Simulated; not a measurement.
# LaO6Ba2Ru, r2SCAN: a self-consistent calculation at fixed positions

Program: an electronic-structure code (development build), plane waves with its own PAW datasets. The cell matches entry 1534851 of the Crystallography Open Database, at 1.006 times its volume per atom.

## Input

Lengths are in Å, energies in eV and positions fractional. Keys for the starting density, mixing and convergence are left out.

```yaml
crystal:
  lattice:
    - [2.995064, 3.046161, 4.277444]
    - [2.99824, -3.025277, 4.277444]
    - [6.042577, 0.0, 0.0]
  atoms:
    - { symbol: La, position: [0.5, 0.5, 0.0] }
    - { symbol: O, position: [0.207, 0.749, 0.296] }
    - { symbol: O, position: [0.793, 0.251, 0.704] }
    - { symbol: O, position: [0.803, 0.247, 0.236] }
    - { symbol: O, position: [0.197, 0.753, 0.764] }
    - { symbol: Ba, position: [0.752, 0.74, 0.258] }
    - { symbol: Ba, position: [0.248, 0.26, 0.742] }
    - { symbol: Ru, position: [0.0, 0.0, 0.5] }
    - { symbol: O, position: [0.262, 0.188, 0.278] }
    - { symbol: O, position: [0.738, 0.812, 0.722] }
kpoints:
  mp_grid: { grid: [4, 4, 4], shift: [0.5, 0.0, 0.5] }
magnetization:
  spin_polarized: false
scf:
  occupations: { method: fermi_dirac }
  lower_state_search: "off"
hamiltonian:
  pseudopotentials: { kind: paw }
  xc: r2scan
basis:
  ecutwfc: 500
```

## Result

- Free energy: -27505.7923 eV per cell, -2750.5792 eV per atom (its zero depends on the PAW datasets)
- Energy extrapolated to zero smearing: -27505.6580 eV per cell
- Valence electrons: 83
- k-points at the start of the run: 32
- Spin: not polarised

Electrons near each atom are the smooth valence density's integral over a sphere (radii in Å: La 1.40, O 0.95, Ba 1.40, Ru 1.40). The spheres may overlap, only waves up to 11 Å⁻¹ are summed, and the values aren't ionic charges.

| Atom | Electrons |
|---|---|
| La 1 | 8.43 |
| O 2 | 5.70 |
| O 3 | 5.70 |
| O 4 | 5.69 |
| O 5 | 5.69 |
| Ba 6 | 7.34 |
| Ba 7 | 7.34 |
| Ru 8 | 15.83 |
| O 9 | 5.70 |
| O 10 | 5.70 |

Long-wave Fourier components of the smooth valence density, as the integral over the cell of the density times exp(-iG·r), in electrons:

| h k l | d, Å | Re | Im |
|---|---|---|---|
| 1 0 0 | 4.957 | 11.4 | 0.00 |
| 0 0 1 | 4.949 | -10.3 | 0.00 |
| 0 1 0 | 4.946 | 9.05 | 0.00 |
| 1 1 1 | 4.922 | -9.64 | 0.00 |
| 0 1 1 | 4.284 | -18.0 | 0.00 |
| 1 0 1 | 4.282 | -17.9 | 0.00 |
| 1 1 0 | 4.277 | 17.5 | 0.00 |
| 1 0 -1 | 3.036 | -12.1 | 0.00 |
| 1 -1 0 | 3.036 | 11.3 | 0.00 |
| 0 1 -1 | 3.030 | -12.4 | 0.00 |
| 2 1 1 | 3.023 | -12.4 | 0.00 |
| 1 1 2 | 3.021 | 11.8 | 0.00 |
| 1 2 1 | 3.018 | -12.3 | 0.00 |
| 1 -1 -1 | 2.590 | -1.77 | 0.00 |

This state isn't known to be the ground state.
